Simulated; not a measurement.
# Er2Co6B4, PBE +U: a self-consistent calculation at fixed positions

Program: an electronic-structure code (development build), plane waves with its own PAW datasets. The cell is a known structure type with other elements put in, at an estimated volume. It was generated, and needn't be a real material.

## Input

Lengths are in Å, energies in eV and positions fractional. Keys for the starting density, mixing and convergence are left out.

```yaml
crystal:
  lattice:
    - [2.50731418, 4.34279969, 0.0]
    - [7.52194255, -4.34279969, 0.0]
    - [0.0, 0.0, 3.02096897]
  atoms:
    - { symbol: Er, position: [0.0, 0.0, 0.0], spin: 3.0 }
    - { symbol: Er, position: [0.5, 0.5, 0.0], spin: 3.0 }
    - { symbol: Co, position: [0.25, 0.25, 0.5], spin: 3.0 }
    - { symbol: Co, position: [0.75, 0.75, 0.5], spin: 3.0 }
    - { symbol: Co, position: [0.0, 0.5, 0.5], spin: 3.0 }
    - { symbol: Co, position: [0.5, 0.0, 0.5], spin: 3.0 }
    - { symbol: Co, position: [0.25, 0.75, 0.5], spin: 3.0 }
    - { symbol: Co, position: [0.75, 0.25, 0.5], spin: 3.0 }
    - { symbol: B, position: [0.0, 0.3333, 0.0] }
    - { symbol: B, position: [0.5, 0.8333, 0.0] }
    - { symbol: B, position: [0.49995, 0.16665, 0.0] }
    - { symbol: B, position: [0.99995, 0.66665, 0.0] }
kpoints:
  mp_grid: { grid: [4, 2, 6], shift: [0.5, 0.0, 0.5] }
magnetization:
  spin_polarized: true
scf:
  occupations: { method: fermi_dirac }
hamiltonian:
  pseudopotentials: { kind: paw }
  xc: pbe
  hubbard:
    projectors: all-electron-ortho-atomic
    sites:
      - { species: Co, l: d, u_eff: 6.69 }
      - { species: Er, l: f, u_eff: 6.88 }
basis:
  ecutwfc: 420
```

## Result

- Free energy: -55533.7335 eV per cell, -4627.8111 eV per atom (its zero depends on the PAW datasets)
- Energy extrapolated to zero smearing: -55533.6756 eV per cell
- Valence electrons: 158
- k-points at the start of the run: 24 (the crystal's symmetry wasn't imposed)
- Spin: collinear
- Total spin moment of the cell: about 3.4 μB

Electrons near each atom are the smooth valence density's integral over a sphere (radii in Å: Er 1.40, Co 1.39, B 1.15). The spheres may overlap, only waves up to 11 Å⁻¹ are summed, and the values aren't ionic charges. The spin moments are the program's own, from other spheres that don't overlap.

| Atom | Electrons | Spin moment, μB |
|---|---|---|
| Er 1 | 19.98 | 3.16 |
| Er 2 | 19.98 | 3.16 |
| Co 3 | 17.31 | -1.65 |
| Co 4 | 17.31 | -1.65 |
| Co 5 | 17.32 | -1.64 |
| Co 6 | 17.32 | -1.64 |
| Co 7 | 17.31 | 1.66 |
| Co 8 | 17.31 | 1.66 |
| B 9 | 3.01 | 0.03 |
| B 10 | 3.01 | 0.03 |
| B 11 | 3.01 | 0.03 |
| B 12 | 3.01 | 0.03 |

Long-wave Fourier components of the smooth valence density, as its integral over the cell times exp(-iG·r), in electrons:

| h k l | d, Å | Re | Im |
|---|---|---|---|
| 1 -1 0 | 4.343 | 1.70 | 0.00 |
| 0 2 0 | 4.343 | 1.74 | 0.00 |
| 1 1 0 | 4.343 | 1.74 | 0.00 |
| 0 0 1 | 3.021 | -41.3 | 0.00 |
| 1 -3 0 | 2.507 | 6.14 | 0.00 |
| 2 0 0 | 2.507 | 6.13 | 0.00 |
| 1 3 0 | 2.507 | 6.15 | 0.00 |
| 1 -1 1 | 2.480 | 45.5 | 0.00 |
| 1 -1 -1 | 2.480 | 45.5 | 0.00 |
| 0 2 1 | 2.480 | 45.4 | 0.00 |
| 0 2 -1 | 2.480 | 45.4 | 0.00 |
| 1 1 1 | 2.480 | 45.5 | 0.00 |
| 1 1 -1 | 2.480 | 45.5 | 0.00 |
| 2 -2 0 | 2.171 | 82.0 | 0.00 |

This state isn't known to be the ground state. An open f shell has many self-consistent states, and a run often ends in a higher one.
